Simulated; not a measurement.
# O4Cu4, PBE: a self-consistent calculation at fixed positions

Program: an electronic-structure code (development build), plane waves with its own PAW datasets. The cell is a known structure type with other elements put in, then strained and with its atoms displaced. It was generated, and needn't be a real material.

## Input

Lengths are in Å, energies in eV and positions fractional. Keys for the starting density, mixing and convergence are left out.

```yaml
crystal:
  lattice:
    - [5.632685, 0.017997, -0.005572]
    - [0.00861, 2.695047, 0.003062]
    - [-1.819053, 0.000507, 5.593978]
  atoms:
    - { symbol: O, position: [0.298725, 0.510725, 0.34919], spin: 0.0 }
    - { symbol: O, position: [0.709704, 0.010268, 0.139033], spin: 0.0 }
    - { symbol: O, position: [0.708458, 0.506655, 0.646329], spin: 0.0 }
    - { symbol: O, position: [0.294985, 0.978272, 0.85888], spin: 0.0 }
    - { symbol: Cu, position: [0.503767, 0.018129, 0.507566], spin: 1.0 }
    - { symbol: Cu, position: [0.494211, 0.515575, 0.007036], spin: 1.0 }
    - { symbol: Cu, position: [0.001477, 0.014912, 0.009204], spin: 1.0 }
    - { symbol: Cu, position: [0.992638, 0.517255, 0.491611], spin: 1.0 }
kpoints:
  mp_grid: { grid: [4, 7, 3], shift: [0.5, 0.0, 0.5] }
magnetization:
  spin_polarized: true
scf:
  occupations: { method: fermi_dirac }
hamiltonian:
  pseudopotentials: { kind: paw }
  xc: pbe
basis:
  ecutwfc: 420
```

## Result

- Free energy: -28763.1861 eV per cell, -3595.3983 eV per atom (its zero depends on the PAW datasets)
- Energy extrapolated to zero smearing: -28763.1490 eV per cell
- Valence electrons: 100
- k-points at the start of the run: 42
- Spin: collinear, with every site's spin moment under 0.01 μB

Electrons near each atom are the smooth valence density's integral over a sphere (radii in Å: O 0.95, Cu 1.40). The spheres may overlap, only waves up to 11 Å⁻¹ are summed, and the values aren't ionic charges.

| Atom | Electrons |
|---|---|
| O 1 | 5.65 |
| O 2 | 5.68 |
| O 3 | 5.69 |
| O 4 | 5.70 |
| Cu 5 | 20.15 |
| Cu 6 | 20.24 |
| Cu 7 | 18.37 |
| Cu 8 | 18.30 |

Long-wave Fourier components of the smooth valence density, as its integral over the cell times exp(-iG·r), in electrons:

| h k l | d, Å | Re | Im |
|---|---|---|---|
| 0 0 1 | 5.592 | 0.46 | -1.90 |
| 1 0 0 | 5.355 | -5.83 | 0.54 |
| 1 0 -1 | 4.656 | 0.30 | -0.18 |
| 1 0 1 | 3.379 | -0.29 | -3.48 |
| 1 0 -2 | 2.871 | -14.5 | -1.50 |
| 0 0 2 | 2.796 | 51.6 | -2.77 |
| 2 0 -1 | 2.773 | -0.80 | 1.63 |
| 0 1 0 | 2.695 | -0.03 | 0.73 |
| 2 0 0 | 2.677 | 40.8 | 1.88 |
| 0 1 1 | 2.430 | 8.93 | 1.22 |
| 0 1 -1 | 2.426 | 9.65 | -1.13 |
| 1 1 0 | 2.414 | 0.98 | 0.25 |
| 1 -1 0 | 2.401 | -0.65 | -0.15 |
| 1 1 -1 | 2.337 | 37.6 | -2.86 |

This state isn't known to be the ground state.
